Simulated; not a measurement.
# B4COCl5, a composed functional: a self-consistent calculation at fixed positions

Program: an electronic-structure code (development build), plane waves with its own PAW datasets. The cell is a crystal's, with a point defect. It was generated, and needn't be a real material.

## Input

Lengths are in Å, energies in eV and positions fractional. Keys for the starting density, mixing and convergence are left out.

```yaml
crystal:
  lattice:
    - [5.477345, 3.094088, 2.519608]
    - [-5.516393, 3.207959, 2.460752]
    - [0.079091, -6.271757, 2.451624]
  atoms:
    - { symbol: B, position: [0.301426, 0.302111, 0.301987] }
    - { symbol: B, position: [0.318505, 0.323051, 0.069074] }
    - { symbol: B, position: [0.070281, 0.32333, 0.318325] }
    - { symbol: B, position: [0.316352, 0.067431, 0.320507] }
    - { symbol: C, position: [0.501556, 0.502058, 0.504036] }
    - { symbol: O, position: [0.652752, 0.650687, 0.649347] }
    - { symbol: Cl, position: [0.119956, 0.121654, 0.799938] }
    - { symbol: Cl, position: [0.795087, 0.116588, 0.114771] }
    - { symbol: Cl, position: [0.536397, 0.538158, 0.082315] }
    - { symbol: Cl, position: [0.082091, 0.534167, 0.539276] }
    - { symbol: Cl, position: [0.539318, 0.080213, 0.535886] }
kpoints:
  mp_grid: { grid: [3, 3, 3], shift: [0.5, 0.0, 0.5] }
magnetization:
  spin_polarized: false
scf:
  occupations: { method: fermi_dirac }
  lower_state_search: "off"
hamiltonian:
  pseudopotentials: { kind: paw }
  xc: { exchange: r2scan, correlation: pbe }
total_charge: -1
basis:
  ecutwfc: 500
```

## Result

- Free energy: -6864.4514 eV per cell, -624.0410 eV per atom (its zero depends on the PAW datasets)
- Energy extrapolated to zero smearing: -6864.4378 eV per cell
- Valence electrons: 58
- k-points at the start of the run: 14
- Spin: not polarised

Electrons near each atom are the smooth valence density's integral over a sphere (radii in Å: B 1.15, C 1.06, O 0.95, Cl 1.28). The spheres may overlap, only waves up to 11 Å⁻¹ are summed, and the values aren't ionic charges.

| Atom | Electrons |
|---|---|
| B 1 | 4.04 |
| B 2 | 3.59 |
| B 3 | 3.54 |
| B 4 | 2.96 |
| C 5 | 5.30 |
| O 6 | 6.13 |
| Cl 7 | 6.46 |
| Cl 8 | 6.41 |
| Cl 9 | 6.47 |
| Cl 10 | 6.49 |
| Cl 11 | 6.44 |

Long-wave Fourier components of the smooth valence density, as its integral over the cell times exp(-iG·r), in electrons:

| h k l | d, Å | Re | Im |
|---|---|---|---|
| 1 0 0 | 5.870 | -7.42 | -1.80 |
| 0 1 0 | 5.857 | -4.77 | -11.0 |
| 0 0 1 | 5.811 | -7.25 | -1.73 |
| 0 1 -1 | 5.503 | 11.3 | -4.83 |
| 1 -1 0 | 5.496 | 11.3 | 5.26 |
| 1 0 -1 | 5.405 | 3.78 | -0.21 |
| 1 -1 1 | 4.036 | 11.0 | 5.81 |
| 1 1 -1 | 3.994 | 5.61 | 0.10 |
| 1 -1 -1 | 3.951 | 5.53 | 0.21 |
| 1 0 1 | 3.470 | 0.84 | 3.67 |
| 1 1 0 | 3.466 | -2.24 | -2.48 |
| 0 1 1 | 3.440 | -1.73 | -2.72 |
| 0 2 -1 | 3.249 | -10.5 | 2.50 |
| 2 -1 0 | 3.243 | -10.3 | 2.88 |

This state isn't known to be the ground state.
